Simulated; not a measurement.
# Au3RbSe2, PBE: a self-consistent calculation at fixed positions

Program: an electronic-structure code (development build), plane waves with its own PAW datasets. The cell is strained, with displaced atoms. It was generated, and needn't be a real material.

## Input

Lengths are in Å, energies in eV and positions fractional. Keys for the starting density, mixing and convergence are left out.

```yaml
crystal:
  lattice:
    - [6.299991, -0.017848, -0.012808]
    - [-3.165452, 5.493836, 0.02357]
    - [-0.010948, 0.016941, 5.435062]
  atoms:
    - { symbol: Au, position: [0.515877, 0.00803, 0.009627] }
    - { symbol: Au, position: [0.003594, 0.467863, 0.981855] }
    - { symbol: Au, position: [0.49733, 0.502025, 0.006528] }
    - { symbol: Rb, position: [0.981918, 0.999919, 0.510898] }
    - { symbol: Se, position: [0.700998, 0.306962, 0.341217] }
    - { symbol: Se, position: [0.338841, 0.666575, 0.684858] }
kpoints:
  mp_grid: { grid: [4, 4, 4], shift: [0.0, 0.0, 0.0] }
magnetization:
  spin_polarized: false
scf:
  occupations: { method: fermi_dirac }
  lower_state_search: "off"
hamiltonian:
  pseudopotentials: { kind: paw }
  xc: pbe
basis:
  ecutwfc: 420
```

## Result

- Free energy: -53655.7762 eV per cell, -8942.6294 eV per atom (its zero depends on the PAW datasets)
- Energy extrapolated to zero smearing: -53655.7762 eV per cell
- Valence electrons: 98
- k-points at the start of the run: 36
- Spin: not polarised

Electrons near each atom are the smooth valence density's integral over a sphere (radii in Å: Au 1.40, Rb 1.40, Se 1.40). The spheres may overlap, only waves up to 11 Å⁻¹ are summed, and the values aren't ionic charges.

| Atom | Electrons |
|---|---|
| Au 1 | 17.80 |
| Au 2 | 17.83 |
| Au 3 | 17.72 |
| Rb 4 | 7.43 |
| Se 5 | 15.00 |
| Se 6 | 15.09 |

Long-wave Fourier components of the smooth valence density, as the integral over the cell of the density times exp(-iG·r), in electrons:

| h k l | d, Å | Re | Im |
|---|---|---|---|
| 0 1 0 | 5.485 | -21.2 | -4.90 |
| 1 -1 0 | 5.476 | -26.8 | 9.40 |
| 1 0 0 | 5.450 | -21.2 | 3.24 |
| 0 0 1 | 5.435 | 28.6 | 1.72 |
| 0 1 1 | 3.873 | -33.6 | -4.81 |
| 1 -1 -1 | 3.870 | 5.57 | 1.43 |
| 1 0 -1 | 3.849 | -34.3 | -2.51 |
| 0 1 -1 | 3.849 | 5.15 | 2.24 |
| 1 0 1 | 3.848 | 5.01 | -1.51 |
| 1 -1 1 | 3.845 | -28.0 | 5.37 |
| 1 -2 0 | 3.170 | 11.7 | -11.3 |
| 1 1 0 | 3.155 | 14.8 | -0.73 |
| 2 -1 0 | 3.150 | 12.6 | -5.44 |
| 1 -2 -1 | 2.747 | -20.6 | -6.75 |

This state isn't known to be the ground state.
